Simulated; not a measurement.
# Ge3LaPd2, PBE: a self-consistent calculation at fixed positions

Program: an electronic-structure code (development build), plane waves with its own PAW datasets. The cell is a known structure type with other elements put in, at an estimated volume. It was generated, and needn't be a real material.

## Input

Lengths are in Å, energies in eV and positions fractional. Keys for the starting density, mixing and convergence are left out.

```yaml
crystal:
  lattice:
    - [5.50279, 0.0, 0.0]
    - [-2.751395, 4.765557, 0.0]
    - [0.0, 0.0, 4.322098]
  atoms:
    - { symbol: Ge, position: [0.5, 0.0, 0.5] }
    - { symbol: Ge, position: [0.5, 0.5, 0.5] }
    - { symbol: Ge, position: [0.0, 0.5, 0.5] }
    - { symbol: La, position: [0.0, 0.0, 0.0] }
    - { symbol: Pd, position: [0.3333, 0.6667, 0.0] }
    - { symbol: Pd, position: [0.6666, 0.3333, 0.0] }
kpoints:
  mp_grid: { grid: [4, 4, 4], shift: [0.0, 0.0, 0.5] }
magnetization:
  spin_polarized: false
scf:
  occupations: { method: methfessel_paxton, width: 0.0606 }
  lower_state_search: "off"
hamiltonian:
  pseudopotentials: { kind: paw }
  xc: pbe
basis:
  ecutwfc: 420
```

## Result

- Free energy: -33084.2459 eV per cell, -5514.0410 eV per atom (its zero depends on the PAW datasets)
- Energy extrapolated to zero smearing: -33084.2453 eV per cell
- Valence electrons: 89
- k-points at the start of the run: 14
- Spin: not polarised

Electrons near each atom are the smooth valence density's integral over a sphere (radii in Å: Ge 1.40, La 1.40, Pd 1.40). The spheres may overlap, only waves up to 11 Å⁻¹ are summed, and the values aren't ionic charges.

| Atom | Electrons |
|---|---|
| Ge 1 | 12.99 |
| Ge 2 | 12.99 |
| Ge 3 | 12.99 |
| La 4 | 8.14 |
| Pd 5 | 17.47 |
| Pd 6 | 17.47 |

Long-wave Fourier components of the smooth valence density, as its integral over the cell times exp(-iG·r), in electrons:

| h k l | d, Å | Re | Im |
|---|---|---|---|
| 0 1 0 | 4.766 | -19.8 | 0.00 |
| 1 0 0 | 4.766 | -19.8 | 0.00 |
| 1 -1 0 | 4.766 | -19.8 | 0.00 |
| 0 0 1 | 4.322 | 1.15 | 0.00 |
| 0 1 1 | 3.201 | 2.15 | 0.00 |
| 0 1 -1 | 3.201 | 2.15 | 0.00 |
| 1 0 1 | 3.201 | 2.14 | 0.00 |
| 1 0 -1 | 3.201 | 2.14 | 0.00 |
| 1 -1 1 | 3.201 | 2.14 | 0.00 |
| 1 -1 -1 | 3.201 | 2.14 | 0.00 |
| 1 1 0 | 2.751 | 15.7 | 0.01 |
| 1 -2 0 | 2.751 | 15.7 | 0.01 |
| 2 -1 0 | 2.751 | 15.7 | 0.01 |
| 0 2 0 | 2.383 | 18.0 | 0.00 |

This state isn't known to be the ground state.
